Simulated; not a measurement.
# Pd3LuB, PBE0 with spin-orbit coupling: a self-consistent calculation at fixed positions

Program: an electronic-structure code (development build), plane waves with its own PAW datasets. The cell matches entry 1511229 of the Crystallography Open Database, at 1.010 times its volume per atom.

## Input

Lengths are in Å, energies in eV and positions fractional. Keys for the starting density, mixing and convergence are left out.

```yaml
crystal:
  lattice:
    - [4.103014, 0.0, 0.0]
    - [0.0, 4.103014, 0.0]
    - [0.0, 0.0, 4.103014]
  atoms:
    - { symbol: Pd, position: [0.0, 0.5, 0.5] }
    - { symbol: Pd, position: [0.5, 0.0, 0.5] }
    - { symbol: Pd, position: [0.5, 0.5, 0.0] }
    - { symbol: Lu, position: [0.0, 0.0, 0.0] }
    - { symbol: B, position: [0.5, 0.5, 0.5] }
kpoints:
  mp_grid: { grid: [3, 3, 3], shift: [0, 0, 0] }
magnetization:
  noncollinear: true
  spin_orbit: true
scf:
  occupations: { method: methfessel_paxton, width: 0.2043 }
hamiltonian:
  pseudopotentials: { kind: paw_fr }
  xc: pbe0
basis:
  ecutwfc: 420
```

## Result

The hybrid ran on the mesh above. Its free energy and density were then corrected to a 5×5×5 mesh, by adding the change that a PBE run showed between the two meshes.

- Free energy: -35811.6056 eV per cell, -7162.3211 eV per atom (its zero depends on the PAW datasets)
- Valence electrons: 82
- k-points at the start of the run: 4
- Spin: spinor wavefunctions, with every site's spin moment under 0.01 μB

Electrons near each atom are the smooth valence density's integral over a sphere (radii in Å: Pd 1.40, Lu 1.40, B 1.15). The spheres may overlap, only waves up to 11 Å⁻¹ are summed, and the values aren't ionic charges.

| Atom | Electrons |
|---|---|
| Pd 1 | 17.79 |
| Pd 2 | 17.79 |
| Pd 3 | 17.79 |
| Lu 4 | 22.90 |
| B 5 | 3.49 |

Long-wave Fourier components of the smooth valence density, as its integral over the cell times exp(-iG·r), in electrons:

| h k l | d, Å | Re | Im |
|---|---|---|---|
| 0 0 1 | 4.103 | 3.85 | 0.00 |
| 0 1 0 | 4.103 | 3.85 | 0.00 |
| 1 0 0 | 4.103 | 3.85 | 0.00 |
| 0 1 1 | 2.901 | 6.66 | 0.00 |
| 0 1 -1 | 2.901 | 6.66 | 0.00 |
| 1 0 1 | 2.901 | 6.66 | 0.00 |
| 1 0 -1 | 2.901 | 6.66 | 0.00 |
| 1 1 0 | 2.901 | 6.66 | 0.00 |
| 1 -1 0 | 2.901 | 6.66 | 0.00 |
| 1 1 1 | 2.369 | 41.5 | 0.00 |
| 1 1 -1 | 2.369 | 41.5 | 0.00 |
| 1 -1 1 | 2.369 | 41.5 | 0.00 |
| 1 -1 -1 | 2.369 | 41.5 | 0.00 |
| 0 0 2 | 2.051 | 36.4 | 0.00 |

This state isn't known to be the ground state.
